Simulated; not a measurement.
# SeCs2Cl6, PBE: a self-consistent calculation at fixed positions

Program: an electronic-structure code (development build), plane waves with its own PAW datasets. The cell is strained, with displaced atoms. It was generated, and needn't be a real material.

## Input

Lengths are in Å, energies in eV and positions fractional. Keys for the starting density, mixing and convergence are left out.

```yaml
crystal:
  lattice:
    - [-0.061665, 5.305605, 5.223223]
    - [5.25157, -0.060505, 5.222063]
    - [5.164443, 5.217318, 0.026622]
  atoms:
    - { symbol: Se, position: [0.990505, 0.003267, 0.995671] }
    - { symbol: Cs, position: [0.252694, 0.246653, 0.253725] }
    - { symbol: Cs, position: [0.741488, 0.74619, 0.75859] }
    - { symbol: Cl, position: [0.766851, 0.235923, 0.249305] }
    - { symbol: Cl, position: [0.234654, 0.775931, 0.22652] }
    - { symbol: Cl, position: [0.234119, 0.772273, 0.758087] }
    - { symbol: Cl, position: [0.759762, 0.242473, 0.763182] }
    - { symbol: Cl, position: [0.236547, 0.234474, 0.761582] }
    - { symbol: Cl, position: [0.766119, 0.756803, 0.229032] }
kpoints:
  mp_grid: { grid: [3, 3, 3], shift: [0.5, 0.0, 0.0] }
magnetization:
  spin_polarized: false
scf:
  occupations: { method: fermi_dirac }
  lower_state_search: "off"
hamiltonian:
  pseudopotentials: { kind: paw }
  xc: pbe
basis:
  ecutwfc: 420
```

## Result

- Free energy: -23298.0669 eV per cell, -2588.6741 eV per atom (its zero depends on the PAW datasets)
- Energy extrapolated to zero smearing: -23298.0669 eV per cell
- Valence electrons: 76
- k-points at the start of the run: 14
- Spin: not polarised

Electrons near each atom are the smooth valence density's integral over a sphere (radii in Å: Se 1.40, Cs 1.40, Cl 1.28). The spheres may overlap, only waves up to 11 Å⁻¹ are summed, and the values aren't ionic charges.

| Atom | Electrons |
|---|---|
| Se 1 | 14.63 |
| Cs 2 | 6.68 |
| Cs 3 | 6.68 |
| Cl 4 | 6.13 |
| Cl 5 | 6.14 |
| Cl 6 | 6.15 |
| Cl 7 | 6.15 |
| Cl 8 | 6.15 |
| Cl 9 | 6.15 |

Long-wave Fourier components of the smooth valence density, as the integral over the cell of the density times exp(-iG·r), in electrons:

| h k l | d, Å | Re | Im |
|---|---|---|---|
| 1 0 0 | 6.115 | 16.9 | 0.81 |
| 0 1 0 | 6.113 | 17.5 | -0.39 |
| 1 1 1 | 6.021 | 16.5 | 0.85 |
| 0 0 1 | 5.980 | 17.1 | 0.41 |
| 1 0 1 | 5.290 | 12.9 | 0.81 |
| 0 1 1 | 5.237 | 12.8 | 1.19 |
| 1 1 0 | 5.209 | 12.9 | -0.94 |
| 1 -1 0 | 3.776 | 11.8 | -0.28 |
| 2 1 1 | 3.722 | 11.5 | 0.74 |
| 1 2 1 | 3.703 | 11.5 | 0.18 |
| 0 1 -1 | 3.702 | 11.6 | 0.74 |
| 1 0 -1 | 3.684 | 11.5 | 0.89 |
| 1 1 2 | 3.670 | 11.4 | 1.94 |
| 2 0 1 | 3.211 | 11.2 | 1.44 |

This state isn't known to be the ground state.
